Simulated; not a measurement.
# V6Al2C4, PBE: a self-consistent calculation at fixed positions

Program: an electronic-structure code (development build), plane waves with its own PAW datasets. The cell is a known structure type with other elements put in, then strained and with its atoms displaced. It was generated, and needn't be a real material.

## Input

Lengths are in Å, energies in eV and positions fractional. Keys for the starting density, mixing and convergence are left out.

```yaml
crystal:
  lattice:
    - [2.995481, -0.018186, -0.030259]
    - [-1.51349, 2.518152, -0.02937]
    - [-0.187385, -0.318204, 18.44073]
  atoms:
    - { symbol: V, position: [0.640106, 0.335506, 0.634066] }
    - { symbol: V, position: [0.311953, 0.659893, 0.131247] }
    - { symbol: V, position: [0.64686, 0.343789, 0.867913] }
    - { symbol: V, position: [0.310949, 0.648603, 0.371284] }
    - { symbol: V, position: [0.019955, 0.989858, 0.496632] }
    - { symbol: V, position: [1.5e-05, 0.009698, 0.998221] }
    - { symbol: Al, position: [0.9968, 0.00575, 0.750942] }
    - { symbol: Al, position: [0.024938, 0.011092, 0.249585] }
    - { symbol: C, position: [0.336081, 0.653482, 0.565906] }
    - { symbol: C, position: [0.664102, 0.346032, 0.069266] }
    - { symbol: C, position: [0.344527, 0.67684, 0.933232] }
    - { symbol: C, position: [0.63872, 0.328566, 0.433162] }
kpoints:
  mp_grid: { grid: [7, 7, 1], shift: [0.0, 0.0, 0.0] }
magnetization:
  spin_polarized: false
scf:
  occupations: { method: fermi_dirac }
  lower_state_search: "off"
hamiltonian:
  pseudopotentials: { kind: paw }
  xc: pbe
basis:
  ecutwfc: 420
```

## Result

- Free energy: -19558.8253 eV per cell, -1629.9021 eV per atom (its zero depends on the PAW datasets)
- Energy extrapolated to zero smearing: -19558.7411 eV per cell
- Valence electrons: 100
- k-points at the start of the run: 25
- Spin: not polarised

Electrons near each atom are the smooth valence density's integral over a sphere (radii in Å: V 1.40, Al 1.40, C 1.06). The spheres may overlap, only waves up to 11 Å⁻¹ are summed, and the values aren't ionic charges.

| Atom | Electrons |
|---|---|
| V 1 | 12.49 |
| V 2 | 12.65 |
| V 3 | 12.58 |
| V 4 | 12.66 |
| V 5 | 13.04 |
| V 6 | 12.93 |
| Al 7 | 2.23 |
| Al 8 | 2.17 |
| C 9 | 3.92 |
| C 10 | 3.97 |
| C 11 | 4.00 |
| C 12 | 4.09 |

Long-wave Fourier components of the smooth valence density, as its integral over the cell times exp(-iG·r), in electrons:

| h k l | d, Å | Re | Im |
|---|---|---|---|
| 0 0 1 | 18.429 | -0.04 | 0.14 |
| 0 0 2 | 9.215 | 25.5 | 0.82 |
| 0 0 3 | 6.143 | -0.34 | -1.48 |
| 0 0 4 | 4.607 | -19.1 | 2.56 |
| 0 0 5 | 3.686 | -0.07 | -1.33 |
| 0 0 6 | 3.071 | 16.0 | 1.45 |
| 0 0 7 | 2.633 | 0.17 | 1.59 |
| 1 -1 0 | 2.586 | -1.28 | -2.70 |
| 1 -1 1 | 2.561 | 15.8 | 3.64 |
| 1 -1 -1 | 2.561 | -16.5 | -0.66 |
| 1 0 0 | 2.557 | -3.97 | -3.18 |
| 1 0 -1 | 2.545 | 16.0 | 4.09 |
| 1 0 1 | 2.521 | -15.2 | -1.29 |
| 0 1 0 | 2.508 | -5.01 | -0.28 |

This state isn't known to be the ground state.
